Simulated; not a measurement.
# Au3Tl3TiRu, LDA: a self-consistent calculation at fixed positions

Program: an electronic-structure code (development build), plane waves with its own PAW datasets. The cell is a stack of two films. It was generated, and needn't be a real material.

## Input

Lengths are in Å, energies in eV and positions fractional. Keys for the starting density, mixing and convergence are left out.

```yaml
crystal:
  lattice:
    - [3.218367, -0.011918, -0.050363]
    - [0.011918, -3.358805, 0.010745]
    - [-0.247982, -0.052909, 16.293649]
  atoms:
    - { symbol: Au, position: [0.056556, 0.941718, 0.198145] }
    - { symbol: Au, position: [0.014463, 0.850515, 0.455231] }
    - { symbol: Au, position: [0.061769, 0.912166, 0.710394] }
    - { symbol: Tl, position: [0.615616, 0.312176, 0.058754] }
    - { symbol: Tl, position: [0.508059, 0.30561, 0.332472] }
    - { symbol: Tl, position: [0.635325, 0.378406, 0.587647] }
    - { symbol: Ti, position: [0.655805, 0.262502, 0.91343], spin: 1.0 }
    - { symbol: Ru, position: [0.155829, 0.833871, 0.840266], spin: 2.0 }
kpoints:
  mp_grid: { grid: [6, 5, 2], shift: [0.0, 0.0, 0.5] }
magnetization:
  spin_polarized: true
scf:
  occupations: { method: fermi_dirac }
hamiltonian:
  pseudopotentials: { kind: paw }
  xc: lda
basis:
  ecutwfc: 420
```

## Result

- Free energy: -80238.9780 eV per cell, -10029.8722 eV per atom (its zero depends on the PAW datasets)
- Energy extrapolated to zero smearing: -80238.9106 eV per cell
- Valence electrons: 124
- k-points at the start of the run: 30
- Spin: collinear, with every site's spin moment under 0.01 μB

Electrons near each atom are the smooth valence density's integral over a sphere (radii in Å: Au 1.40, Tl 1.40, Ti 1.40, Ru 1.40). The spheres may overlap, only waves up to 11 Å⁻¹ are summed, and the values aren't ionic charges.

| Atom | Electrons |
|---|---|
| Au 1 | 17.71 |
| Au 2 | 17.75 |
| Au 3 | 18.13 |
| Tl 4 | 11.41 |
| Tl 5 | 11.30 |
| Tl 6 | 11.31 |
| Ti 7 | 11.20 |
| Ru 8 | 15.55 |

Long-wave Fourier components of the smooth valence density, as its integral over the cell times exp(-iG·r), in electrons:

| h k l | d, Å | Re | Im |
|---|---|---|---|
| 0 0 1 | 16.288 | -3.32 | 5.61 |
| 0 0 2 | 8.144 | -7.79 | 5.26 |
| 0 0 3 | 5.429 | -11.4 | -1.91 |
| 0 0 4 | 4.072 | -3.61 | 13.3 |
| 0 1 0 | 3.359 | 24.0 | 3.20 |
| 0 1 1 | 3.294 | -9.22 | -8.60 |
| 0 1 -1 | 3.285 | 8.33 | -12.0 |
| 0 0 5 | 3.257 | -4.42 | -12.3 |
| 1 0 0 | 3.217 | 19.1 | -1.43 |
| 1 0 -1 | 3.175 | -11.9 | -3.66 |
| 1 0 1 | 3.138 | -5.60 | 6.26 |
| 0 1 2 | 3.112 | -21.2 | -11.0 |
| 0 1 -2 | 3.098 | -13.6 | -11.9 |
| 1 0 -2 | 3.024 | -20.3 | 20.8 |

This state isn't known to be the ground state.
